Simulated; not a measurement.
# Be, r2SCAN: a self-consistent calculation at fixed positions

Program: an electronic-structure code (development build), plane waves with its own PAW datasets. The system is an isolated atom, molecule or cluster in a periodic box.

## Input

Lengths are in Å, energies in eV and positions fractional. Keys for the starting density, mixing and convergence are left out.

```yaml
crystal:
  lattice:
    - [11.798202, 0.0, 0.0]
    - [0.0, 9.156927, 0.0]
    - [0.0, 0.0, 9.164908]
  atoms:
    - { symbol: Be, position: [0.723315, 0.175344, 0.66329] }
kpoints:
  mp_grid: { grid: [1, 1, 1], shift: [0.0, 0.0, 0.0] }
magnetization:
  spin_polarized: false
scf:
  occupations: { method: fermi_dirac }
  lower_state_search: "off"
hamiltonian:
  pseudopotentials: { kind: paw }
  xc: r2scan
basis:
  ecutwfc: 500
```

## Result

- Free energy: -89.5411 eV per cell, -89.5411 eV per atom (its zero depends on the PAW datasets)
- Energy extrapolated to zero smearing: -89.5411 eV per cell
- Valence electrons: 2
- k-points at the start of the run: 1
- Spin: not polarised

Electrons near each atom are the smooth valence density's integral over a sphere (radii in Å: Be 1.31). The spheres may overlap, only waves up to 11 Å⁻¹ are summed, and the values aren't ionic charges.

| Atom | Electrons |
|---|---|
| Be 1 | 1.02 |

Long-wave Fourier components of the smooth valence density, as its integral over the cell times exp(-iG·r), in electrons:

| h k l | d, Å | Re | Im |
|---|---|---|---|
| 1 0 0 | 11.798 | -0.30 | 1.77 |
| 0 0 1 | 9.165 | -0.87 | 1.43 |
| 0 1 0 | 9.157 | 0.76 | -1.49 |
| 1 0 1 | 7.238 | -1.14 | -0.98 |
| 1 0 -1 | 7.238 | 1.40 | -0.55 |
| 1 1 0 | 7.234 | 1.21 | 0.89 |
| 1 -1 0 | 7.234 | -1.44 | 0.45 |
| 0 1 1 | 6.478 | 0.74 | 1.19 |
| 0 1 -1 | 6.478 | -1.40 | 0.11 |
| 2 0 0 | 5.899 | -1.23 | -0.43 |
| 1 1 1 | 5.678 | -1.17 | 0.48 |
| 1 1 -1 | 5.678 | 0.12 | -1.26 |
| 1 -1 1 | 5.678 | 0.30 | -1.23 |
| 1 -1 -1 | 5.678 | 0.95 | 0.84 |

This state isn't known to be the ground state.
